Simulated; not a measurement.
# Mg4Pt2Si2, PBE: a self-consistent calculation at fixed positions

Program: an electronic-structure code (development build), plane waves with its own PAW datasets. The cell is disordered. It was generated, and needn't be a real material.

## Input

Lengths are in Å, energies in eV and positions fractional. Keys for the starting density, mixing and convergence are left out.

```yaml
crystal:
  lattice:
    - [5.852057, -0.505111, 1.238649]
    - [-0.691279, 4.181736, -0.395671]
    - [0.044434, -0.156661, 6.213467]
  atoms:
    - { symbol: Mg, position: [0.281183, 0.075759, 0.975885] }
    - { symbol: Mg, position: [0.526075, 0.31215, 0.322631] }
    - { symbol: Mg, position: [0.572812, 0.694831, 0.979664] }
    - { symbol: Mg, position: [0.179619, 0.63611, 0.313661] }
    - { symbol: Pt, position: [0.798322, 0.835864, 0.564305] }
    - { symbol: Pt, position: [0.265346, 0.51253, 0.69812] }
    - { symbol: Si, position: [0.875577, 0.062182, 0.193571] }
    - { symbol: Si, position: [0.938426, 0.550473, 0.014978] }
kpoints:
  mp_grid: { grid: [3, 5, 3], shift: [0.5, 0.5, 0.5] }
magnetization:
  spin_polarized: false
scf:
  occupations: { method: methfessel_paxton, width: 0.0306 }
  lower_state_search: "off"
hamiltonian:
  pseudopotentials: { kind: paw }
  xc: pbe
basis:
  ecutwfc: 420
```

## Result

- Free energy: -34011.5373 eV per cell, -4251.4422 eV per atom (its zero depends on the PAW datasets)
- Energy extrapolated to zero smearing: -34011.5373 eV per cell
- Valence electrons: 84
- k-points at the start of the run: 23
- Spin: not polarised

Electrons near each atom are the smooth valence density's integral over a sphere (radii in Å: Mg 1.40, Pt 1.40, Si 1.40). The spheres may overlap, only waves up to 11 Å⁻¹ are summed, and the values aren't ionic charges.

| Atom | Electrons |
|---|---|
| Mg 1 | 9.25 |
| Mg 2 | 9.13 |
| Mg 3 | 9.33 |
| Mg 4 | 9.18 |
| Pt 5 | 16.80 |
| Pt 6 | 16.95 |
| Si 7 | 3.61 |
| Si 8 | 3.59 |

Long-wave Fourier components of the smooth valence density, as the integral over the cell of the density times exp(-iG·r), in electrons:

| h k l | d, Å | Re | Im |
|---|---|---|---|
| 0 0 1 | 6.056 | -5.42 | 4.45 |
| 1 0 0 | 5.688 | -6.74 | -8.80 |
| 1 0 1 | 4.612 | -2.66 | -7.23 |
| 0 1 0 | 4.101 | -10.6 | 15.2 |
| 1 0 -1 | 3.797 | -11.5 | -9.86 |
| 1 -1 0 | 3.790 | 14.3 | 8.97 |
| 1 -1 1 | 3.528 | -18.5 | 4.01 |
| 0 1 -1 | 3.506 | 11.4 | -2.76 |
| 0 1 1 | 3.296 | -2.17 | -7.12 |
| 0 0 2 | 3.028 | 3.50 | -1.07 |
| 1 1 0 | 3.000 | -3.96 | 19.0 |
| 1 -1 -1 | 2.969 | 13.0 | -15.3 |
| 1 0 2 | 2.916 | 4.56 | 7.83 |
| 2 0 0 | 2.844 | -18.0 | -1.04 |

This state isn't known to be the ground state.
